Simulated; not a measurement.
# Mn4Ge4Y4, PBE: a self-consistent calculation at fixed positions

Program: an electronic-structure code (development build), plane waves with its own PAW datasets. The cell is a crystal's, with a point defect. It was generated, and needn't be a real material.

## Input

Lengths are in Å, energies in eV and positions fractional. Keys for the starting density, mixing and convergence are left out.

```yaml
crystal:
  lattice:
    - [6.936409, 0.087902, 0.070806]
    - [0.051258, 4.145555, -0.046669]
    - [0.082136, -0.092838, 8.064288]
  atoms:
    - { symbol: Mn, position: [0.167094, 0.273485, 0.073797] }
    - { symbol: Mn, position: [0.348024, 0.735944, 0.515694] }
    - { symbol: Mn, position: [0.660964, 0.263055, 0.446525] }
    - { symbol: Mn, position: [0.83845, 0.753908, 0.967443] }
    - { symbol: Ge, position: [0.268806, 0.261595, 0.359971] }
    - { symbol: Ge, position: [0.256159, 0.769012, 0.862033] }
    - { symbol: Ge, position: [0.758332, 0.213939, 0.127793] }
    - { symbol: Ge, position: [0.738882, 0.747276, 0.636817] }
    - { symbol: "Y", position: [0.026864, 0.276941, 0.693732] }
    - { symbol: "Y", position: [0.492297, 0.785225, 0.182309] }
    - { symbol: "Y", position: [0.514112, 0.246868, 0.829595] }
    - { symbol: "Y", position: [0.984551, 0.764416, 0.320442] }
kpoints:
  mp_grid: { grid: [3, 4, 3], shift: [0.0, 0.0, 0.0] }
magnetization:
  spin_polarized: false
scf:
  occupations: { method: methfessel_paxton, width: 0.1715 }
  lower_state_search: "off"
hamiltonian:
  pseudopotentials: { kind: paw }
  xc: pbe
basis:
  ecutwfc: 420
```

## Result

- Free energy: -48171.1720 eV per cell, -4014.2643 eV per atom (its zero depends on the PAW datasets)
- Energy extrapolated to zero smearing: -48171.1671 eV per cell
- Valence electrons: 160
- k-points at the start of the run: 19
- Spin: not polarised

Electrons near each atom are the smooth valence density's integral over a sphere (radii in Å: Mn 1.40, Ge 1.40, Y 1.40). The spheres may overlap, only waves up to 11 Å⁻¹ are summed, and the values aren't ionic charges.

| Atom | Electrons |
|---|---|
| Mn 1 | 14.31 |
| Mn 2 | 14.37 |
| Mn 3 | 14.30 |
| Mn 4 | 14.40 |
| Ge 5 | 13.26 |
| Ge 6 | 13.07 |
| Ge 7 | 13.24 |
| Ge 8 | 13.03 |
| Y 9 | 8.90 |
| Y 10 | 9.06 |
| Y 11 | 8.98 |
| Y 12 | 8.96 |

Long-wave Fourier components of the smooth valence density, as the integral over the cell of the density times exp(-iG·r), in electrons:

| h k l | d, Å | Re | Im |
|---|---|---|---|
| 0 0 1 | 8.061 | 0.91 | -6.38 |
| 1 0 0 | 6.934 | -3.55 | -0.06 |
| 1 0 1 | 5.312 | 12.5 | 1.78 |
| 1 0 -1 | 5.204 | 16.7 | 1.39 |
| 0 1 0 | 4.144 | 0.47 | 0.35 |
| 0 0 2 | 4.031 | 15.6 | 1.60 |
| 0 1 -1 | 3.721 | 26.0 | 0.95 |
| 0 1 1 | 3.651 | -16.8 | -3.10 |
| 1 1 0 | 3.597 | -3.06 | 3.36 |
| 1 -1 0 | 3.518 | 0.17 | 3.93 |
| 1 0 2 | 3.517 | 17.3 | -2.33 |
| 2 0 0 | 3.467 | -37.0 | 2.43 |
| 1 0 -2 | 3.454 | -23.2 | 9.21 |
| 1 1 -1 | 3.297 | -13.9 | 2.00 |

This state isn't known to be the ground state. Spin polarisation was switched off, and a magnetic state may lie much lower.
